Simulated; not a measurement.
# YBi2Ni2, HSE06: a self-consistent calculation at fixed positions

Program: an electronic-structure code (development build), plane waves with its own PAW datasets. The cell is a known structure type with other elements put in, then strained and with its atoms displaced. It was generated, and needn't be a real material.

## Input

Lengths are in Å, energies in eV and positions fractional. Keys for the starting density, mixing and convergence are left out.

```yaml
crystal:
  lattice:
    - [-0.140819, 4.263451, -0.086801]
    - [4.46087, -0.140819, -3.0e-05]
    - [2.160063, 2.169283, -5.766278]
  atoms:
    - { symbol: "Y", position: [0.036804, 0.013123, 0.988441] }
    - { symbol: Bi, position: [0.401099, 0.387748, 0.267317] }
    - { symbol: Bi, position: [0.566699, 0.625016, 0.768441] }
    - { symbol: Ni, position: [0.745209, 0.24284, 0.468973], spin: 2.0 }
    - { symbol: Ni, position: [0.262735, 0.742471, 0.502214], spin: 2.0 }
kpoints:
  mp_grid: { grid: [3, 3, 2], shift: [0, 0, 0] }
magnetization:
  spin_polarized: true
scf:
  occupations: { method: fermi_dirac }
hamiltonian:
  pseudopotentials: { kind: paw }
  xc: hse06
basis:
  ecutwfc: 420
```

## Result

The hybrid ran on the mesh above. Its free energy and density were then corrected to a 5×4×3 mesh, by adding the change that a PBE run showed between the two meshes.

- Free energy: -40327.5185 eV per cell, -8065.5037 eV per atom (its zero depends on the PAW datasets)
- Valence electrons: 77
- k-points at the start of the run: 10
- Spin: collinear, with every site's spin moment under 0.01 μB

Electrons near each atom are the smooth valence density's integral over a sphere (radii in Å: Y 1.40, Bi 1.40, Ni 1.38). The spheres may overlap, only waves up to 11 Å⁻¹ are summed, and the values aren't ionic charges.

| Atom | Electrons |
|---|---|
| Y 1 | 8.71 |
| Bi 2 | 13.15 |
| Bi 3 | 13.07 |
| Ni 4 | 17.82 |
| Ni 5 | 17.72 |

Long-wave Fourier components of the smooth valence density, as its integral over the cell times exp(-iG·r), in electrons:

| h k l | d, Å | Re | Im |
|---|---|---|---|
| 0 0 1 | 5.720 | -24.3 | -2.37 |
| 0 1 1 | 4.153 | -10.2 | 1.63 |
| 0 1 0 | 4.148 | -8.39 | 0.04 |
| 1 0 1 | 4.040 | 1.42 | -0.70 |
| 1 0 0 | 3.938 | -12.6 | -3.27 |
| 1 -1 0 | 3.181 | -6.48 | 3.49 |
| 1 1 1 | 2.982 | -7.05 | -5.03 |
| 0 1 2 | 2.899 | 21.1 | -1.32 |
| 1 0 2 | 2.897 | 11.0 | -3.18 |
| 0 1 -1 | 2.894 | 17.9 | -0.14 |
| 0 0 2 | 2.860 | 15.9 | 8.85 |
| 1 -1 1 | 2.813 | 27.8 | 0.07 |
| 1 0 -1 | 2.786 | 10.1 | 0.24 |
| 1 -1 -1 | 2.747 | 33.5 | -4.45 |

This state isn't known to be the ground state.
